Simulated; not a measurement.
# AuFMg4O8, PBE: a self-consistent calculation at fixed positions

Program: an electronic-structure code (development build), plane waves with its own PAW datasets. The cell is a known structure type with other elements put in, at an estimated volume. It was generated, and needn't be a real material.

## Input

Lengths are in Å, energies in eV and positions fractional. Keys for the starting density, mixing and convergence are left out.

```yaml
crystal:
  lattice:
    - [0.0, 4.992594, 0.0]
    - [4.992594, 0.0, 0.0]
    - [2.496297, 2.496297, -6.469508]
  atoms:
    - { symbol: Au, position: [0.0, 0.0, 0.0] }
    - { symbol: F, position: [0.5, 0.5, 0.0] }
    - { symbol: Mg, position: [0.6178, 0.1178, 0.7644] }
    - { symbol: Mg, position: [0.1178, 0.6178, 0.7644] }
    - { symbol: Mg, position: [0.3822, 0.8822, 0.2356] }
    - { symbol: Mg, position: [0.8822, 0.3822, 0.2356] }
    - { symbol: O, position: [0.35, 0.35, 0.3] }
    - { symbol: O, position: [0.65, 0.65, 0.7] }
    - { symbol: O, position: [0.257, 0.257, 0.486] }
    - { symbol: O, position: [0.743, 0.743, 0.514] }
    - { symbol: O, position: [0.235, 0.235, 0.0] }
    - { symbol: O, position: [0.235, 0.765, 0.0] }
    - { symbol: O, position: [0.765, 0.765, 0.0] }
    - { symbol: O, position: [0.765, 0.235, 0.0] }
kpoints:
  mp_grid: { grid: [4, 4, 3], shift: [0.0, 0.0, 0.0] }
magnetization:
  spin_polarized: false
scf:
  occupations: { method: methfessel_paxton, width: 0.0503 }
  lower_state_search: "off"
hamiltonian:
  pseudopotentials: { kind: paw }
  xc: pbe
basis:
  ecutwfc: 420
```

## Result

- Free energy: -26164.0771 eV per cell, -1868.8626 eV per atom (its zero depends on the PAW datasets)
- Energy extrapolated to zero smearing: -26164.0764 eV per cell
- Valence electrons: 114
- k-points at the start of the run: 17
- Spin: not polarised

Electrons near each atom are the smooth valence density's integral over a sphere (radii in Å: Au 1.40, F 0.96, Mg 1.40, O 0.95). The spheres may overlap, only waves up to 11 Å⁻¹ are summed, and the values aren't ionic charges.

| Atom | Electrons |
|---|---|
| Au 1 | 21.52 |
| F 2 | 6.66 |
| Mg 3 | 8.80 |
| Mg 4 | 8.80 |
| Mg 5 | 8.80 |
| Mg 6 | 8.80 |
| O 7 | 6.18 |
| O 8 | 6.18 |
| O 9 | 6.07 |
| O 10 | 6.07 |
| O 11 | 6.02 |
| O 12 | 6.02 |
| O 13 | 6.02 |
| O 14 | 6.02 |

Long-wave Fourier components of the smooth valence density, as its integral over the cell times exp(-iG·r), in electrons:

| h k l | d, Å | Re | Im |
|---|---|---|---|
| 0 0 1 | 6.470 | 34.9 | 0.00 |
| 0 1 0 | 4.658 | 4.10 | 0.00 |
| 0 1 1 | 4.658 | 4.10 | 0.00 |
| 1 0 0 | 4.658 | 4.10 | 0.00 |
| 1 0 1 | 4.658 | 4.10 | 0.00 |
| 1 1 1 | 3.530 | 8.19 | 0.00 |
| 1 -1 0 | 3.530 | 8.17 | 0.00 |
| 0 1 2 | 3.264 | 18.2 | 0.00 |
| 0 1 -1 | 3.264 | 18.2 | 0.00 |
| 1 0 2 | 3.264 | 18.2 | 0.00 |
| 1 0 -1 | 3.264 | 18.2 | 0.00 |
| 0 0 2 | 3.235 | 9.69 | 0.00 |
| 1 1 0 | 3.099 | 3.19 | 0.00 |
| 1 1 2 | 3.099 | 3.19 | 0.00 |

This state isn't known to be the ground state.
